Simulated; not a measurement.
# Mn4K4O8, PBE +U: a self-consistent calculation at fixed positions

Program: an electronic-structure code (development build), plane waves with its own PAW datasets. The cell is a known structure type with other elements put in, at an estimated volume. It was generated, and needn't be a real material.

## Input

Lengths are in Å, energies in eV and positions fractional. Keys for the starting density, mixing and convergence are left out.

```yaml
crystal:
  lattice:
    - [0.0, 7.80631337, 7.80631337]
    - [3.90315669, 0.0, 3.90315669]
    - [3.90315669, 3.90315669, 0.0]
  atoms:
    - { symbol: Mn, position: [0.0625, 0.125, 0.125], spin: 4.5 }
    - { symbol: Mn, position: [0.5625, 0.125, 0.125], spin: -4.5 }
    - { symbol: Mn, position: [0.4375, 0.875, 0.875], spin: 4.5 }
    - { symbol: Mn, position: [0.9375, 0.875, 0.875], spin: -4.5 }
    - { symbol: K, position: [0.1875, 0.375, 0.375] }
    - { symbol: K, position: [0.6875, 0.375, 0.375] }
    - { symbol: K, position: [0.3125, 0.625, 0.625] }
    - { symbol: K, position: [0.8125, 0.625, 0.625] }
    - { symbol: O, position: [0.0, 0.0, 0.0] }
    - { symbol: O, position: [0.5, 0.0, 0.0] }
    - { symbol: O, position: [0.25, 0.0, 0.0] }
    - { symbol: O, position: [0.75, 0.0, 0.0] }
    - { symbol: O, position: [0.0, 0.0, 0.5] }
    - { symbol: O, position: [0.5, 0.0, 0.5] }
    - { symbol: O, position: [0.0, 0.5, 0.0] }
    - { symbol: O, position: [0.5, 0.5, 0.0] }
kpoints:
  mp_grid: { grid: [2, 4, 4], shift: [0.5, 0.0, 0.0] }
magnetization:
  spin_polarized: true
scf:
  occupations: { method: fermi_dirac }
hamiltonian:
  pseudopotentials: { kind: paw }
  xc: pbe
  hubbard:
    projectors: all-electron-ortho-atomic
    sites: [{ species: Mn, l: d, u: 1.84, j: 0.7 }]
basis:
  ecutwfc: 420
```

## Result

- Free energy: -26281.6330 eV per cell, -1642.6021 eV per atom (its zero depends on the PAW datasets)
- Energy extrapolated to zero smearing: -26281.5003 eV per cell
- Valence electrons: 144
- k-points at the start of the run: 16 (the crystal's symmetry wasn't imposed)
- Spin: collinear
- Total spin moment of the cell: about -0.6 μB

Electrons near each atom are the smooth valence density's integral over a sphere (radii in Å: Mn 1.40, K 1.40, O 0.95). The spheres may overlap, only waves up to 11 Å⁻¹ are summed, and the values aren't ionic charges. The spin moments are the program's own, from other spheres that don't overlap.

| Atom | Electrons | Spin moment, μB |
|---|---|---|
| Mn 1 | 17.51 | 1.96 |
| Mn 2 | 17.50 | -2.19 |
| Mn 3 | 17.51 | 1.96 |
| Mn 4 | 17.50 | -2.19 |
| K 5 | 7.83 | 0.00 |
| K 6 | 7.83 | -0.01 |
| K 7 | 7.83 | 0.00 |
| K 8 | 7.83 | -0.01 |
| O 9 | 5.90 | 0.00 |
| O 10 | 5.90 | 0.00 |
| O 11 | 5.89 | -0.01 |
| O 12 | 5.90 | -0.04 |
| O 13 | 5.90 | 0.00 |
| O 14 | 5.90 | 0.00 |
| O 15 | 5.90 | 0.00 |
| O 16 | 5.90 | 0.00 |

Long-wave Fourier components of the smooth valence density, as its integral over the cell times exp(-iG·r), in electrons:

| h k l | d, Å | Re | Im |
|---|---|---|---|
| 0 0 1 | 4.507 | 38.1 | 0.00 |
| 0 1 0 | 4.507 | 38.1 | 0.00 |
| 2 1 1 | 4.507 | -38.1 | 0.00 |
| 2 0 0 | 4.507 | 38.1 | 0.00 |
| 0 1 -1 | 2.760 | 57.5 | 0.00 |
| 2 1 2 | 2.760 | -57.5 | 0.00 |
| 2 2 1 | 2.760 | -57.5 | 0.00 |
| 2 0 -1 | 2.760 | 57.7 | 0.00 |
| 2 -1 0 | 2.760 | 57.7 | 0.00 |
| 4 1 1 | 2.760 | -57.7 | 0.00 |
| 2 2 2 | 2.354 | 1.10 | 0.00 |
| 0 1 2 | 2.354 | 1.11 | 0.00 |
| 0 2 1 | 2.354 | 1.11 | 0.00 |
| 2 0 2 | 2.354 | 1.10 | 0.00 |

This state isn't known to be the ground state.
